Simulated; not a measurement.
# Sn2Ni2Co2, PBE: a self-consistent calculation at fixed positions

Program: an electronic-structure code (development build), plane waves with its own PAW datasets. The cell matches entry 1524150 of the Crystallography Open Database, at 1.020 times its volume per atom.

## Input

Lengths are in Å, energies in eV and positions fractional. Keys for the starting density, mixing and convergence are left out.

```yaml
crystal:
  lattice:
    - [2.07393, 3.592147, 0.0]
    - [-2.07393, 3.592147, 0.0]
    - [0.0, 0.0, 5.243216]
  atoms:
    - { symbol: Sn, position: [0.3333, 0.3334, 0.25] }
    - { symbol: Sn, position: [0.6666, 0.6667, 0.75] }
    - { symbol: Ni, position: [0.3333, 0.3334, 0.75] }
    - { symbol: Ni, position: [0.6666, 0.6667, 0.25] }
    - { symbol: Co, position: [0.0, 0.0, 0.0] }
    - { symbol: Co, position: [0.0, 0.0, 0.5] }
kpoints:
  mp_grid: { grid: [5, 5, 4], shift: [0.0, 0.0, 0.0] }
magnetization:
  spin_polarized: false
scf:
  occupations: { method: fermi_dirac }
  lower_state_search: "off"
hamiltonian:
  pseudopotentials: { kind: paw }
  xc: pbe
basis:
  ecutwfc: 420
```

## Result

- Free energy: -33979.9756 eV per cell, -5663.3293 eV per atom (its zero depends on the PAW datasets)
- Energy extrapolated to zero smearing: -33979.8900 eV per cell
- Valence electrons: 98
- k-points at the start of the run: 27
- Spin: not polarised

Electrons near each atom are the smooth valence density's integral over a sphere (radii in Å: Sn 1.40, Ni 1.38, Co 1.39). The spheres may overlap, only waves up to 11 Å⁻¹ are summed, and the values aren't ionic charges.

| Atom | Electrons |
|---|---|
| Sn 1 | 12.75 |
| Sn 2 | 12.75 |
| Ni 3 | 18.14 |
| Ni 4 | 18.14 |
| Co 5 | 16.84 |
| Co 6 | 16.84 |

Long-wave Fourier components of the smooth valence density, as its integral over the cell times exp(-iG·r), in electrons:

| h k l | d, Å | Re | Im |
|---|---|---|---|
| 0 1 0 | 3.592 | 3.33 | 0.01 |
| 1 0 0 | 3.592 | 3.33 | -0.01 |
| 1 1 0 | 3.592 | 3.34 | 0.00 |
| 0 1 1 | 2.963 | 9.54 | 0.00 |
| 0 1 -1 | 2.963 | -9.54 | 0.00 |
| 1 0 1 | 2.963 | 9.54 | 0.00 |
| 1 0 -1 | 2.963 | -9.54 | 0.00 |
| 1 1 1 | 2.963 | -9.54 | 0.00 |
| 1 1 -1 | 2.963 | 9.54 | 0.00 |
| 0 0 2 | 2.622 | -16.4 | 0.00 |
| 0 1 2 | 2.118 | 36.7 | -0.01 |
| 0 1 -2 | 2.118 | 36.7 | -0.01 |
| 1 0 2 | 2.118 | 36.7 | 0.01 |
| 1 0 -2 | 2.118 | 36.7 | 0.01 |

This state isn't known to be the ground state.
